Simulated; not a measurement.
# IRh2Ge, r2SCAN: a self-consistent calculation at fixed positions

Program: an electronic-structure code (development build), plane waves with its own PAW datasets. The cell is a known structure type with other elements put in, then strained and with its atoms displaced. It was generated, and needn't be a real material.

## Input

Lengths are in Å, energies in eV and positions fractional. Keys for the starting density, mixing and convergence are left out.

```yaml
crystal:
  lattice:
    - [0.101072, 3.483183, 3.484724]
    - [3.440985, 0.200768, 3.385027]
    - [3.566864, 3.509365, 0.074889]
  atoms:
    - { symbol: I, position: [0.072168, 0.975857, 0.91817] }
    - { symbol: Rh, position: [0.159109, 0.21013, 0.366677] }
    - { symbol: Rh, position: [0.668842, 0.688158, 0.787202] }
    - { symbol: Ge, position: [0.50185, 0.509037, 0.483517] }
kpoints:
  mp_grid: { grid: [5, 5, 5], shift: [0.5, 0.0, 0.5] }
magnetization:
  spin_polarized: false
scf:
  occupations: { method: fermi_dirac }
  lower_state_search: "off"
hamiltonian:
  pseudopotentials: { kind: paw }
  xc: r2scan
basis:
  ecutwfc: 500
```

## Result

- Free energy: -24658.5818 eV per cell, -6164.6454 eV per atom (its zero depends on the PAW datasets)
- Energy extrapolated to zero smearing: -24658.5242 eV per cell
- Valence electrons: 65
- k-points at the start of the run: 63
- Spin: not polarised

Electrons near each atom are the smooth valence density's integral over a sphere (radii in Å: I 1.40, Rh 1.40, Ge 1.40). The spheres may overlap, only waves up to 11 Å⁻¹ are summed, and the values aren't ionic charges.

| Atom | Electrons |
|---|---|
| I 1 | 15.47 |
| Rh 2 | 16.47 |
| Rh 3 | 16.30 |
| Ge 4 | 12.73 |

Long-wave Fourier components of the smooth valence density, as its integral over the cell times exp(-iG·r), in electrons:

| h k l | d, Å | Re | Im |
|---|---|---|---|
| 1 1 1 | 4.088 | 7.99 | 4.97 |
| 0 0 1 | 3.968 | -6.05 | 7.85 |
| 1 0 0 | 3.931 | 0.59 | -4.76 |
| 0 1 0 | 3.778 | -0.65 | 1.88 |
| 0 1 1 | 3.448 | -3.21 | 11.2 |
| 1 1 0 | 3.394 | 5.56 | -22.0 |
| 1 0 1 | 3.387 | -1.74 | 0.32 |
| 1 1 2 | 2.501 | 30.2 | 5.03 |
| 2 1 1 | 2.462 | 26.8 | 11.9 |
| 1 0 -1 | 2.431 | 21.5 | 6.79 |
| 1 2 1 | 2.407 | 28.3 | 13.1 |
| 1 -1 0 | 2.340 | 30.8 | -0.40 |
| 0 1 -1 | 2.338 | 26.7 | 7.82 |
| 1 2 2 | 2.116 | -11.3 | 3.00 |

This state isn't known to be the ground state.
